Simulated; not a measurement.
# Sc4Pt6Si4, revPBE: a self-consistent calculation at fixed positions

Program: an electronic-structure code (development build), plane waves with its own PAW datasets. The cell is strained, with displaced atoms. It was generated, and needn't be a real material.

## Input

Lengths are in Å, energies in eV and positions fractional. Keys for the starting density, mixing and convergence are left out.

```yaml
crystal:
  lattice:
    - [6.470034, 0.051561, 0.045287]
    - [0.070496, 8.702633, 0.19643]
    - [0.028764, 0.091251, 3.965508]
  atoms:
    - { symbol: Sc, position: [0.382327, 0.167072, 0.002296] }
    - { symbol: Sc, position: [0.57559, 0.821071, 0.987973] }
    - { symbol: Sc, position: [0.904951, 0.336303, 0.992565] }
    - { symbol: Sc, position: [0.113177, 0.678777, 0.979898] }
    - { symbol: Pt, position: [0.1861, 0.406378, 0.490179] }
    - { symbol: Pt, position: [0.829749, 0.582111, 0.475663] }
    - { symbol: Pt, position: [0.711594, 0.083661, 0.533819] }
    - { symbol: Pt, position: [0.30753, 0.91878, 0.53221] }
    - { symbol: Pt, position: [0.002447, 0.001157, 0.005638] }
    - { symbol: Pt, position: [0.489887, 0.500237, 0.016337] }
    - { symbol: Si, position: [0.085035, 0.150768, 0.523583] }
    - { symbol: Si, position: [0.916541, 0.867169, 0.54329] }
    - { symbol: Si, position: [0.566028, 0.369067, 0.517291] }
    - { symbol: Si, position: [0.446895, 0.657032, 0.512783] }
kpoints:
  mp_grid: { grid: [3, 2, 5], shift: [0.5, 0.5, 0.5] }
magnetization:
  spin_polarized: false
scf:
  occupations: { method: gaussian, width: 0.0347 }
  lower_state_search: "off"
hamiltonian:
  pseudopotentials: { kind: paw }
  xc: revpbe
basis:
  ecutwfc: 420
```

## Result

- Free energy: -86318.9928 eV per cell, -6165.6423 eV per atom (its zero depends on the PAW datasets)
- Energy extrapolated to zero smearing: -86318.9910 eV per cell
- Valence electrons: 168
- k-points at the start of the run: 15
- Spin: not polarised

Electrons near each atom are the smooth valence density's integral over a sphere (radii in Å: Sc 1.40, Pt 1.40, Si 1.40). The spheres may overlap, only waves up to 11 Å⁻¹ are summed, and the values aren't ionic charges.

| Atom | Electrons |
|---|---|
| Sc 1 | 9.60 |
| Sc 2 | 9.74 |
| Sc 3 | 9.63 |
| Sc 4 | 9.64 |
| Pt 5 | 17.24 |
| Pt 6 | 17.13 |
| Pt 7 | 17.19 |
| Pt 8 | 17.24 |
| Pt 9 | 17.45 |
| Pt 10 | 17.45 |
| Si 11 | 4.21 |
| Si 12 | 4.16 |
| Si 13 | 4.04 |
| Si 14 | 4.01 |

Long-wave Fourier components of the smooth valence density, as its integral over the cell times exp(-iG·r), in electrons:

| h k l | d, Å | Re | Im |
|---|---|---|---|
| 0 1 0 | 8.695 | 0.50 | -0.46 |
| 1 0 0 | 6.469 | 3.66 | -4.09 |
| 1 1 0 | 5.229 | 3.67 | -3.05 |
| 1 -1 0 | 5.152 | 3.44 | 2.44 |
| 0 2 0 | 4.348 | 34.7 | 0.87 |
| 0 0 1 | 3.962 | -2.79 | 3.85 |
| 0 1 1 | 3.669 | -0.85 | 9.09 |
| 1 2 0 | 3.635 | 25.8 | 0.65 |
| 1 -2 0 | 3.583 | -22.0 | 3.33 |
| 0 1 -1 | 3.545 | 0.43 | -6.04 |
| 1 0 1 | 3.400 | -2.84 | -3.98 |
| 1 0 -1 | 3.358 | -4.05 | -1.89 |
| 2 0 0 | 3.235 | 1.13 | 5.47 |
| 1 1 1 | 3.218 | 24.6 | 0.34 |

This state isn't known to be the ground state.
